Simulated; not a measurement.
# CoAuFe2, PBE with spin-orbit coupling: a self-consistent calculation at fixed positions

Program: an electronic-structure code (development build), plane waves with its own PAW datasets. The cell is a known structure type with other elements put in, then strained and with its atoms displaced. It was generated, and needn't be a real material.

## Input

Lengths are in Å, energies in eV and positions fractional. Keys for the starting density, mixing and convergence are left out.

```yaml
crystal:
  lattice:
    - [-0.009735, 2.833027, 2.879773]
    - [2.850979, -0.012268, 2.882306]
    - [2.820867, 2.805448, 0.017844]
  atoms:
    - { symbol: Co, position: [0.426574, 0.54506, 0.466596] }
    - { symbol: Au, position: [0.935952, 0.01395, 0.110165] }
    - { symbol: Fe, position: [0.249597, 0.277985, 0.20286] }
    - { symbol: Fe, position: [0.676527, 0.777037, 0.727381] }
kpoints:
  mp_grid: { grid: [6, 5, 6], shift: [0.0, 0.5, 0.0] }
magnetization:
  noncollinear: true
  spin_orbit: true
scf:
  occupations: { method: fermi_dirac }
hamiltonian:
  pseudopotentials: { kind: paw_fr }
  xc: pbe
basis:
  ecutwfc: 420
```

## Result

- Free energy: -27269.6406 eV per cell, -6817.4101 eV per atom (its zero depends on the PAW datasets)
- Energy extrapolated to zero smearing: -27269.4774 eV per cell
- Valence electrons: 68
- k-points at the start of the run: 92
- Spin: spinor wavefunctions, with every site's spin moment under 0.01 μB

Electrons near each atom are the smooth valence density's integral over a sphere (radii in Å: Co 1.39, Au 1.40, Fe 1.40). The spheres may overlap, only waves up to 11 Å⁻¹ are summed, and the values aren't ionic charges.

| Atom | Electrons |
|---|---|
| Co 1 | 17.20 |
| Au 2 | 18.80 |
| Fe 3 | 16.44 |
| Fe 4 | 16.75 |

Long-wave Fourier components of the smooth valence density, as its integral over the cell times exp(-iG·r), in electrons:

| h k l | d, Å | Re | Im |
|---|---|---|---|
| 0 1 0 | 3.304 | -0.22 | 2.61 |
| 1 0 0 | 3.300 | -5.63 | -2.23 |
| 1 1 1 | 3.284 | 3.04 | -8.58 |
| 0 0 1 | 3.257 | -1.46 | -10.3 |
| 1 1 0 | 2.872 | 1.05 | 4.38 |
| 0 1 1 | 2.841 | -2.04 | -9.73 |
| 1 0 1 | 2.825 | 0.43 | -5.09 |
| 1 2 1 | 2.027 | 32.6 | -0.41 |
| 2 1 1 | 2.020 | 27.1 | 15.1 |
| 1 -1 0 | 2.017 | 28.4 | 16.3 |
| 1 0 -1 | 2.012 | 28.6 | 8.84 |
| 0 1 -1 | 2.009 | 29.7 | -6.95 |
| 1 1 2 | 1.989 | 25.7 | 7.24 |
| 2 2 1 | 1.731 | -6.86 | -6.52 |

A later search on this cell and these settings reached a state 268 meV per atom lower, so the state above isn't the ground state.
